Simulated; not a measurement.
# Ir4S8, a composed functional: a self-consistent calculation at fixed positions

Program: an electronic-structure code (development build), plane waves with its own PAW datasets. The cell is a known structure type with other elements put in, at an estimated volume. It was generated, and needn't be a real material.

## Input

Lengths are in Å, energies in eV and positions fractional. Keys for the starting density, mixing and convergence are left out.

```yaml
crystal:
  lattice:
    - [5.6634, 0.0, 0.0]
    - [0.0, 5.6634, 0.0]
    - [0.0, 0.0, 5.6634]
  atoms:
    - { symbol: Ir, position: [0.0, 0.0, 0.0] }
    - { symbol: Ir, position: [0.5, 0.0, 0.5] }
    - { symbol: Ir, position: [0.5, 0.5, 0.0] }
    - { symbol: Ir, position: [0.0, 0.5, 0.5] }
    - { symbol: S, position: [0.375, 0.375, 0.375] }
    - { symbol: S, position: [0.125, 0.625, 0.875] }
    - { symbol: S, position: [0.875, 0.125, 0.625] }
    - { symbol: S, position: [0.625, 0.875, 0.125] }
    - { symbol: S, position: [0.625, 0.625, 0.625] }
    - { symbol: S, position: [0.875, 0.375, 0.125] }
    - { symbol: S, position: [0.125, 0.875, 0.375] }
    - { symbol: S, position: [0.375, 0.125, 0.875] }
kpoints:
  mp_grid: { grid: [3, 3, 3], shift: [0.5, 0.5, 0.5] }
magnetization:
  spin_polarized: false
scf:
  occupations: { method: fermi_dirac }
  lower_state_search: "off"
hamiltonian:
  pseudopotentials: { kind: paw }
  xc: { exchange: slater, correlation: pbe }
basis:
  ecutwfc: 420
```

## Result

- Free energy: -53126.3407 eV per cell, -4427.1951 eV per atom (its zero depends on the PAW datasets)
- Energy extrapolated to zero smearing: -53126.1941 eV per cell
- Valence electrons: 116
- k-points at the start of the run: 4
- Spin: not polarised

Electrons near each atom are the smooth valence density's integral over a sphere (radii in Å: Ir 1.40, S 1.32). The spheres may overlap, only waves up to 11 Å⁻¹ are summed, and the values aren't ionic charges.

| Atom | Electrons |
|---|---|
| Ir 1 | 16.36 |
| Ir 2 | 16.36 |
| Ir 3 | 16.36 |
| Ir 4 | 16.36 |
| S 5 | 5.54 |
| S 6 | 5.54 |
| S 7 | 5.54 |
| S 8 | 5.54 |
| S 9 | 5.54 |
| S 10 | 5.54 |
| S 11 | 5.54 |
| S 12 | 5.54 |

Long-wave Fourier components of the smooth valence density, as its integral over the cell times exp(-iG·r), in electrons:

| h k l | d, Å | Re | Im |
|---|---|---|---|
| 1 1 1 | 3.270 | 34.6 | 0.00 |
| 1 1 -1 | 3.270 | 34.6 | 0.00 |
| 1 -1 1 | 3.270 | 34.6 | 0.00 |
| 1 -1 -1 | 3.270 | 34.6 | 0.00 |
| 0 0 2 | 2.832 | 37.2 | 0.00 |
| 0 2 0 | 2.832 | 37.2 | 0.00 |
| 2 0 0 | 2.832 | 37.2 | 0.00 |
| 0 2 1 | 2.533 | 9.83 | 0.00 |
| 0 2 -1 | 2.533 | -9.83 | 0.00 |
| 1 0 2 | 2.533 | 9.83 | 0.00 |
| 1 0 -2 | 2.533 | -9.83 | 0.00 |
| 2 1 0 | 2.533 | 9.83 | 0.00 |
| 2 -1 0 | 2.533 | -9.83 | 0.00 |
| 1 1 2 | 2.312 | -5.43 | 0.00 |

This state isn't known to be the ground state.
